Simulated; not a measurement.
# CuScO2, r2SCAN: a self-consistent calculation at fixed positions

Program: an electronic-structure code (development build), plane waves with its own PAW datasets. The cell is a known structure type with other elements put in, then strained and with its atoms displaced. It was generated, and needn't be a real material.

## Input

Lengths are in Å, energies in eV and positions fractional. Keys for the starting density, mixing and convergence are left out.

```yaml
crystal:
  lattice:
    - [1.529018, 2.888005, -0.0749]
    - [-1.67356, 2.971456, -0.142915]
    - [0.154793, -2.150275, 5.642578]
  atoms:
    - { symbol: Cu, position: [0.016, 0.001674, 0.000797] }
    - { symbol: Sc, position: [0.513611, 0.499326, 0.497643] }
    - { symbol: O, position: [0.085824, 0.093617, 0.301203] }
    - { symbol: O, position: [0.891175, 0.875599, 0.674957] }
kpoints:
  mp_grid: { grid: [7, 6, 3], shift: [0.5, 0.0, 0.0] }
magnetization:
  spin_polarized: false
scf:
  occupations: { method: fermi_dirac }
  lower_state_search: "off"
hamiltonian:
  pseudopotentials: { kind: paw }
  xc: r2scan
basis:
  ecutwfc: 500
```

## Result

- Free energy: -9913.7512 eV per cell, -2478.4378 eV per atom (its zero depends on the PAW datasets)
- Energy extrapolated to zero smearing: -9913.7512 eV per cell
- Valence electrons: 42
- k-points at the start of the run: 64
- Spin: not polarised

Electrons near each atom are the smooth valence density's integral over a sphere (radii in Å: Cu 1.40, Sc 1.40, O 0.95). The spheres may overlap, only waves up to 11 Å⁻¹ are summed, and the values aren't ionic charges.

| Atom | Electrons |
|---|---|
| Cu 1 | 19.49 |
| Sc 2 | 9.83 |
| O 3 | 5.85 |
| O 4 | 5.80 |

Long-wave Fourier components of the smooth valence density, as its integral over the cell times exp(-iG·r), in electrons:

| h k l | d, Å | Re | Im |
|---|---|---|---|
| 0 0 1 | 5.556 | 4.15 | -0.56 |
| 1 1 -1 | 2.913 | 15.2 | -0.27 |
| 0 1 0 | 2.791 | 14.8 | 0.48 |
| 0 0 2 | 2.778 | 14.1 | -0.87 |
| 0 1 -1 | 2.768 | 22.3 | -0.09 |
| 1 0 0 | 2.712 | 15.0 | -0.39 |
| 1 1 0 | 2.698 | 21.6 | -1.60 |
| 1 0 -1 | 2.612 | 20.7 | -1.85 |
| 1 1 -2 | 2.476 | 11.5 | -2.06 |
| 1 0 1 | 2.294 | 11.3 | -2.58 |
| 0 1 1 | 2.288 | 11.1 | -1.20 |
| 0 1 -2 | 2.250 | 0.60 | 0.48 |
| 1 1 1 | 2.124 | 1.07 | -2.70 |
| 1 0 -2 | 2.122 | 1.05 | -0.09 |

This state isn't known to be the ground state.
